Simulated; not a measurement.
# SmO, PBE +U with spin-orbit coupling: a self-consistent calculation at fixed positions

Program: an electronic-structure code (development build), plane waves with its own PAW datasets. The cell is a known structure type with other elements put in, at an estimated volume, with no exact symmetry. It was generated, and needn't be a real material.

## Input

Lengths are in Å, energies in eV and positions fractional. Keys for the starting density, mixing and convergence are left out.

```yaml
crystal:
  lattice:
    - [0.0, 2.57068967, 2.57068967]
    - [2.57068967, 0.0, 2.57068967]
    - [2.57068967, 2.57068967, 0.0]
  atoms:
    - { symbol: Sm, position: [0.986959861, 0.010745163, 0.995701286] }
    - { symbol: O, position: [0.502255787, 0.496028014, 0.507821036] }
kpoints:
  mp_grid: { grid: [6, 6, 6], shift: [0.0, 0.0, 0.0] }
magnetization:
  noncollinear: true
  spin_orbit: true
scf:
  occupations: { method: fermi_dirac }
hamiltonian:
  pseudopotentials: { kind: paw_fr }
  xc: pbe
  hubbard:
    projectors: all-electron-ortho-atomic
    sites: [{ species: Sm, l: f, u_eff: 3.27 }]
basis:
  ecutwfc: 420
```

## Result

- Free energy: -8819.0112 eV per cell, -4409.5056 eV per atom (its zero depends on the PAW datasets)
- Energy extrapolated to zero smearing: -8818.9820 eV per cell
- Valence electrons: 22
- k-points at the start of the run: 112
- Spin: spinor wavefunctions, with every site's spin moment under 0.01 μB

Electrons near each atom are the smooth valence density's integral over a sphere (radii in Å: Sm 1.40, O 0.95). The spheres may overlap, only waves up to 11 Å⁻¹ are summed, and the values aren't ionic charges.

| Atom | Electrons |
|---|---|
| Sm 1 | 13.81 |
| O 2 | 5.60 |

Eigenvalues of the Hubbard occupation matrices (spin and orbital together):

- Sm 1 4f: 0.00 0.00 0.01 0.01 0.01 0.01 0.01 0.01 0.93 0.93 0.93 0.93 0.95 0.95

Long-wave Fourier components of the smooth valence density, as its integral over the cell times exp(-iG·r), in electrons:

| h k l | d, Å | Re | Im |
|---|---|---|---|
| 0 1 0 | 2.968 | 4.19 | -0.70 |
| 1 0 0 | 2.968 | 4.18 | 0.78 |
| 1 1 1 | 2.968 | 4.20 | 0.53 |
| 0 0 1 | 2.968 | 4.21 | 0.46 |
| 0 1 1 | 2.571 | 11.5 | -0.40 |
| 1 0 1 | 2.571 | 11.5 | 0.55 |
| 1 1 0 | 2.571 | 11.5 | 0.15 |
| 0 1 -1 | 1.818 | 6.84 | -0.21 |
| 1 0 -1 | 1.818 | 6.86 | 0.33 |
| 1 1 2 | 1.818 | 6.85 | 0.07 |
| 1 2 1 | 1.818 | 6.86 | -0.15 |
| 1 -1 0 | 1.818 | 6.82 | 0.54 |
| 2 1 1 | 1.818 | 6.83 | 0.39 |
| 0 1 2 | 1.550 | 1.08 | 0.09 |

A later search on this cell and these settings reached a lower state, so the state above isn't the ground state. An open f shell has many self-consistent states, and a run often ends in a higher one.
